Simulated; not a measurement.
# Sn3Rh3Tm3, a composed functional: a self-consistent calculation at fixed positions

Program: an electronic-structure code (development build), plane waves with its own PAW datasets. The cell is strained, with displaced atoms. It was generated, and needn't be a real material.

## Input

Lengths are in Å, energies in eV and positions fractional. Keys for the starting density, mixing and convergence are left out.

```yaml
crystal:
  lattice:
    - [3.84352, 6.680723, 0.001042]
    - [-3.859122, 6.68973, 0.00508]
    - [-0.001977, 0.001731, 3.781558]
  atoms:
    - { symbol: Sn, position: [0.742091, 0.255966, 0.50626] }
    - { symbol: Sn, position: [0.247487, 0.022288, 0.53852] }
    - { symbol: Sn, position: [0.988937, 0.747098, 0.499644] }
    - { symbol: Rh, position: [0.335952, 0.33344, 0.501158] }
    - { symbol: Rh, position: [0.655355, 0.670713, 0.488457] }
    - { symbol: Tm, position: [0.409947, 0.593223, 0.990833] }
    - { symbol: Tm, position: [0.589683, 0.005863, 0.994996] }
    - { symbol: Tm, position: [0.003748, 0.399359, 0.999849] }
    - { symbol: Rh, position: [0.989448, 0.007966, 0.001365] }
kpoints:
  mp_grid: { grid: [3, 3, 5], shift: [0.0, 0.0, 0.0] }
magnetization:
  spin_polarized: false
scf:
  occupations: { method: fermi_dirac, width: 0.0275 }
  lower_state_search: "off"
hamiltonian:
  pseudopotentials: { kind: paw }
  xc: { exchange: rpw86, correlation: pbe }
basis:
  ecutwfc: 420
```

## Result

- Free energy: -76505.2519 eV per cell, -8500.5835 eV per atom (its zero depends on the PAW datasets)
- Energy extrapolated to zero smearing: -76505.1820 eV per cell
- Valence electrons: 162
- k-points at the start of the run: 23
- Spin: not polarised

Electrons near each atom are the smooth valence density's integral over a sphere (radii in Å: Sn 1.40, Rh 1.40, Tm 1.40). The spheres may overlap, only waves up to 11 Å⁻¹ are summed, and the values aren't ionic charges.

| Atom | Electrons |
|---|---|
| Sn 1 | 12.39 |
| Sn 2 | 12.38 |
| Sn 3 | 12.33 |
| Rh 4 | 16.22 |
| Rh 5 | 16.18 |
| Tm 6 | 20.91 |
| Tm 7 | 20.93 |
| Tm 8 | 20.93 |
| Rh 9 | 16.39 |

Long-wave Fourier components of the smooth valence density, as its integral over the cell times exp(-iG·r), in electrons:

| h k l | d, Å | Re | Im |
|---|---|---|---|
| 1 1 0 | 6.685 | -2.99 | -0.33 |
| 0 1 0 | 6.681 | -1.61 | -3.86 |
| 1 0 0 | 6.668 | -3.78 | 0.88 |
| 1 2 0 | 3.861 | 2.55 | 17.0 |
| 2 1 0 | 3.854 | 3.27 | -12.8 |
| 1 -1 0 | 3.851 | 8.17 | 18.3 |
| 0 0 1 | 3.782 | 11.6 | 3.37 |
| 2 2 0 | 3.343 | 18.7 | 0.30 |
| 0 2 0 | 3.341 | 18.4 | -3.67 |
| 2 0 0 | 3.334 | 23.7 | 0.32 |
| 0 1 1 | 3.293 | 5.31 | 1.26 |
| 1 1 1 | 3.293 | 5.88 | 0.32 |
| 1 1 -1 | 3.290 | 3.82 | -1.37 |
| 1 0 -1 | 3.290 | 1.34 | 0.79 |

This state isn't known to be the ground state.
